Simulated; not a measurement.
# ThTi2O6, r2SCAN: a self-consistent calculation at fixed positions

Program: an electronic-structure code (development build), plane waves with its own PAW datasets. The cell is strained, with displaced atoms. It was generated, and needn't be a real material.

## Input

Lengths are in Å, energies in eV and positions fractional. Keys for the starting density, mixing and convergence are left out.

```yaml
crystal:
  lattice:
    - [-0.093205, 3.969916, -0.005069]
    - [5.015884, -2.104598, 0.069002]
    - [-1.666799, 2.030125, -6.265037]
  atoms:
    - { symbol: Th, position: [0.989832, 0.993425, 0.990227] }
    - { symbol: Ti, position: [0.821441, 0.244706, 0.593072] }
    - { symbol: Ti, position: [0.190193, 0.737568, 0.385102] }
    - { symbol: O, position: [0.985621, 0.656295, 0.680601] }
    - { symbol: O, position: [0.01671, 0.354694, 0.312282] }
    - { symbol: O, position: [0.661476, 0.214424, 0.891239] }
    - { symbol: O, position: [0.333594, 0.792317, 0.118178] }
    - { symbol: O, position: [0.270855, 0.143165, 0.590897] }
    - { symbol: O, position: [0.72149, 0.848377, 0.417651] }
kpoints:
  mp_grid: { grid: [5, 4, 3], shift: [0.5, 0.0, 0.0] }
magnetization:
  spin_polarized: false
scf:
  occupations: { method: gaussian, width: 0.0297 }
  lower_state_search: "off"
hamiltonian:
  pseudopotentials: { kind: paw }
  xc: r2scan
basis:
  ecutwfc: 500
```

## Result

- Free energy: -21681.1054 eV per cell, -2409.0117 eV per atom (its zero depends on the PAW datasets)
- Energy extrapolated to zero smearing: -21681.1054 eV per cell
- Valence electrons: 72
- k-points at the start of the run: 31
- Spin: not polarised

Electrons near each atom are the smooth valence density's integral over a sphere (radii in Å: Th 1.40, Ti 1.40, O 0.95). The spheres may overlap, only waves up to 11 Å⁻¹ are summed, and the values aren't ionic charges.

| Atom | Electrons |
|---|---|
| Th 1 | 8.48 |
| Ti 2 | 11.49 |
| Ti 3 | 11.92 |
| O 4 | 5.78 |
| O 5 | 5.80 |
| O 6 | 5.71 |
| O 7 | 5.77 |
| O 8 | 5.72 |
| O 9 | 5.74 |

Long-wave Fourier components of the smooth valence density, as its integral over the cell times exp(-iG·r), in electrons:

| h k l | d, Å | Re | Im |
|---|---|---|---|
| 0 0 1 | 6.240 | -13.2 | -0.63 |
| 0 1 0 | 4.791 | 9.61 | 0.62 |
| 0 1 -1 | 4.400 | -8.20 | -1.20 |
| 1 -1 1 | 3.676 | 15.9 | 0.80 |
| 1 0 0 | 3.559 | 14.7 | -0.10 |
| 1 -1 0 | 3.472 | -17.1 | 0.92 |
| 0 1 1 | 3.393 | 16.4 | 1.30 |
| 1 0 1 | 3.379 | -16.6 | 0.23 |
| 0 0 2 | 3.120 | 7.17 | 0.45 |
| 0 1 -2 | 3.000 | 16.0 | -0.91 |
| 1 -1 2 | 2.930 | 1.30 | 0.53 |
| 1 0 -1 | 2.868 | 2.24 | -0.34 |
| 1 -1 -1 | 2.642 | -5.39 | -2.84 |
| 1 -2 1 | 2.603 | 6.36 | -0.67 |

This state isn't known to be the ground state.
